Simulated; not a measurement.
# SbNaF6, r2SCAN: a self-consistent calculation at fixed positions

Program: an electronic-structure code (development build), plane waves with its own PAW datasets. The cell is strained, with displaced atoms. It was generated, and needn't be a real material.

## Input

Lengths are in Å, energies in eV and positions fractional. Keys for the starting density, mixing and convergence are left out.

```yaml
crystal:
  lattice:
    - [0.073617, 4.257005, 4.252936]
    - [4.285493, 0.036549, 4.290004]
    - [4.264718, 4.273298, 0.057324]
  atoms:
    - { symbol: Sb, position: [0.009301, 0.997912, 0.990974] }
    - { symbol: Na, position: [0.507086, 0.497648, 0.498172] }
    - { symbol: F, position: [0.803702, 0.213963, 0.219496] }
    - { symbol: F, position: [0.219215, 0.787106, 0.233568] }
    - { symbol: F, position: [0.215436, 0.783808, 0.773333] }
    - { symbol: F, position: [0.768023, 0.216761, 0.797783] }
    - { symbol: F, position: [0.20909, 0.230762, 0.791443] }
    - { symbol: F, position: [0.753625, 0.784046, 0.240097] }
kpoints:
  mp_grid: { grid: [4, 4, 4], shift: [0.0, 0.5, 0.0] }
magnetization:
  spin_polarized: false
scf:
  occupations: { method: fermi_dirac }
  lower_state_search: "off"
hamiltonian:
  pseudopotentials: { kind: paw }
  xc: r2scan
basis:
  ecutwfc: 500
```

## Result

- Free energy: -12850.2497 eV per cell, -1606.2812 eV per atom (its zero depends on the PAW datasets)
- Energy extrapolated to zero smearing: -12850.2497 eV per cell
- Valence electrons: 66
- k-points at the start of the run: 32
- Spin: not polarised

Electrons near each atom are the smooth valence density's integral over a sphere (radii in Å: Sb 1.40, Na 1.40, F 0.96). The spheres may overlap, only waves up to 11 Å⁻¹ are summed, and the values aren't ionic charges.

| Atom | Electrons |
|---|---|
| Sb 1 | 14.40 |
| Na 2 | 8.24 |
| F 3 | 6.79 |
| F 4 | 6.76 |
| F 5 | 6.80 |
| F 6 | 6.80 |
| F 7 | 6.80 |
| F 8 | 6.74 |

Long-wave Fourier components of the smooth valence density, as its integral over the cell times exp(-iG·r), in electrons:

| h k l | d, Å | Re | Im |
|---|---|---|---|
| 1 1 1 | 4.963 | 8.79 | 0.01 |
| 0 1 0 | 4.907 | 11.5 | -0.08 |
| 0 0 1 | 4.875 | 10.5 | 0.03 |
| 1 0 0 | 4.850 | 11.0 | -0.16 |
| 1 0 1 | 4.247 | 31.3 | 0.18 |
| 1 1 0 | 4.242 | 31.0 | -1.87 |
| 0 1 1 | 4.237 | 31.3 | -2.65 |
| 1 2 1 | 3.032 | 5.35 | 0.31 |
| 1 1 2 | 3.018 | 5.35 | 0.99 |
| 2 1 1 | 3.008 | 4.97 | -2.43 |
| 0 1 -1 | 2.994 | 5.84 | -1.95 |
| 1 -1 0 | 2.981 | 6.21 | 0.89 |
| 1 0 -1 | 2.965 | 5.90 | -1.29 |
| 1 2 2 | 2.582 | -0.78 | 0.10 |

This state isn't known to be the ground state.
